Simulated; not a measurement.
# Nd2Cu2Ga6, PBE: a self-consistent calculation at fixed positions

Program: an electronic-structure code (development build), plane waves with its own PAW datasets. The cell is a slab in vacuum. It was generated, and needn't be a real material.

## Input

Lengths are in Å, energies in eV and positions fractional. Keys for the starting density, mixing and convergence are left out.

```yaml
crystal:
  lattice:
    - [4.074273, 0.0, 0.0]
    - [1.987262, 5.509438, 0.0]
    - [0.0, 0.0, 23.51960139]
  atoms:
    - { symbol: Nd, position: [0.461587, 0.953294, 0.43109816] }
    - { symbol: Nd, position: [0.338344, 0.292727, 0.58330646] }
    - { symbol: Cu, position: [0.071427, 0.744729, 0.36140068] }
    - { symbol: Cu, position: [0.062979, 0.940384, 0.52480774] }
    - { symbol: Ga, position: [0.83424, 0.327071, 0.48323174] }
    - { symbol: Ga, position: [0.636892, 0.666647, 0.63859932] }
    - { symbol: Ga, position: [0.162147, 0.606721, 0.46889466] }
    - { symbol: Ga, position: [0.062926, 0.85822, 0.61624449] }
    - { symbol: Ga, position: [0.798175, 0.424913, 0.38602678] }
    - { symbol: Ga, position: [0.681455, 0.696324, 0.53879163] }
kpoints:
  mp_grid: { grid: [5, 3, 1], shift: [0.5, 0.0, 0.0] }
magnetization:
  spin_polarized: false
scf:
  occupations: { method: cold, width: 0.1114 }
  lower_state_search: "off"
hamiltonian:
  pseudopotentials: { kind: paw }
  xc: pbe
efield:
  axis: 3
  dipole_correction: true
  amplitude: 0.131
basis:
  ecutwfc: 420
```

## Result

- Free energy: -50605.6946 eV per cell, -5060.5695 eV per atom (its zero depends on the PAW datasets)
- Energy extrapolated to zero smearing: -50605.6535 eV per cell
- Valence electrons: 144
- k-points at the start of the run: 8
- Spin: not polarised

Electrons near each atom are the smooth valence density's integral over a sphere (radii in Å: Nd 1.40, Cu 1.40, Ga 1.40). The spheres may overlap, only waves up to 11 Å⁻¹ are summed, and the values aren't ionic charges.

| Atom | Electrons |
|---|---|
| Nd 1 | 11.64 |
| Nd 2 | 11.58 |
| Cu 3 | 18.33 |
| Cu 4 | 19.14 |
| Ga 5 | 12.48 |
| Ga 6 | 12.23 |
| Ga 7 | 12.44 |
| Ga 8 | 12.38 |
| Ga 9 | 11.96 |
| Ga 10 | 12.51 |

Long-wave Fourier components of the smooth valence density, as its integral over the cell times exp(-iG·r), in electrons:

| h k l | d, Å | Re | Im |
|---|---|---|---|
| 0 0 1 | 23.520 | -121 | -1.19 |
| 0 0 2 | 11.760 | 65.8 | 0.33 |
| 0 0 3 | 7.840 | -10.5 | 2.96 |
| 0 0 4 | 5.880 | -17.6 | -6.97 |
| 0 1 0 | 5.509 | -3.68 | 37.9 |
| 0 1 1 | 5.364 | 0.79 | -22.0 |
| 0 1 -1 | 5.364 | 1.69 | -33.5 |
| 0 1 2 | 4.989 | 5.99 | -4.90 |
| 0 1 -2 | 4.989 | 2.35 | 14.3 |
| 0 0 5 | 4.704 | 11.9 | 9.07 |
| 0 1 3 | 4.508 | -12.4 | 25.1 |
| 0 1 -3 | 4.508 | -4.24 | 3.89 |
| 0 1 4 | 4.020 | 14.1 | -25.7 |
| 0 1 -4 | 4.020 | 1.70 | -8.15 |

This state isn't known to be the ground state.
